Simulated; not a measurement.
# Sr2Se2O6, Hartree-Fock: a self-consistent calculation at fixed positions

Program: an electronic-structure code (development build), plane waves with its own PAW datasets. The cell matches entry 2213989 of the Crystallography Open Database, at 0.995 times its volume per atom.

## Input

Lengths are in Å, energies in eV and positions fractional. Keys for the starting density, mixing and convergence are left out.

```yaml
crystal:
  lattice:
    - [6.558848, 0.0, 0.0]
    - [0.0, 5.465441, 0.0]
    - [-1.331336, 0.0, 4.243356]
  atoms:
    - { symbol: Sr, position: [0.7016, 0.25, 0.3473] }
    - { symbol: Sr, position: [0.2984, 0.75, 0.6527] }
    - { symbol: Se, position: [0.1566, 0.25, 0.0639] }
    - { symbol: Se, position: [0.8434, 0.75, 0.9361] }
    - { symbol: O, position: [0.1081, 0.25, 0.6735] }
    - { symbol: O, position: [0.8919, 0.75, 0.3265] }
    - { symbol: O, position: [0.3287, 0.4855, 0.1743] }
    - { symbol: O, position: [0.6713, 0.9855, 0.8257] }
    - { symbol: O, position: [0.6713, 0.5145, 0.8257] }
    - { symbol: O, position: [0.3287, 0.0145, 0.1743] }
kpoints:
  mp_grid: { grid: [2, 2, 3], shift: [0, 0, 0] }
magnetization:
  spin_polarized: false
scf:
  occupations: { method: fermi_dirac }
hamiltonian:
  pseudopotentials: { kind: paw }
  xc: hf
basis:
  ecutwfc: 420
```

## Result

The hybrid ran on the mesh above. Its free energy and density were then corrected to a 3×4×4 mesh, by adding the change that a PBE run showed between the two meshes.

- Free energy: -21225.3669 eV per cell, -2122.5367 eV per atom (its zero depends on the PAW datasets)
- Valence electrons: 88
- k-points at the start of the run: 8
- Spin: not polarised

Electrons near each atom are the smooth valence density's integral over a sphere (radii in Å: Sr 1.40, Se 1.40, O 0.95). The spheres may overlap, only waves up to 11 Å⁻¹ are summed, and the values aren't ionic charges.

| Atom | Electrons |
|---|---|
| Sr 1 | 7.93 |
| Sr 2 | 7.93 |
| Se 3 | 17.02 |
| Se 4 | 17.02 |
| O 5 | 5.91 |
| O 6 | 5.91 |
| O 7 | 5.91 |
| O 8 | 5.91 |
| O 9 | 5.91 |
| O 10 | 5.91 |

Long-wave Fourier components of the smooth valence density, as its integral over the cell times exp(-iG·r), in electrons:

| h k l | d, Å | Re | Im |
|---|---|---|---|
| 1 0 0 | 6.258 | 8.93 | 0.00 |
| 0 0 1 | 4.243 | 20.5 | 0.00 |
| 1 0 -1 | 4.134 | 15.4 | 0.00 |
| 1 1 0 | 4.117 | -16.9 | 0.00 |
| 1 -1 0 | 4.117 | 16.9 | 0.00 |
| 0 1 1 | 3.352 | -10.3 | 0.00 |
| 0 1 -1 | 3.352 | 10.3 | 0.00 |
| 1 1 -1 | 3.297 | -25.5 | 0.00 |
| 1 -1 -1 | 3.297 | 25.5 | 0.00 |
| 2 0 0 | 3.129 | -24.4 | 0.00 |
| 1 0 1 | 3.107 | -3.77 | 0.00 |
| 2 0 -1 | 2.980 | -18.0 | 0.00 |
| 0 2 0 | 2.733 | -19.9 | 0.00 |
| 2 1 0 | 2.716 | -30.0 | 0.00 |

This state isn't known to be the ground state.
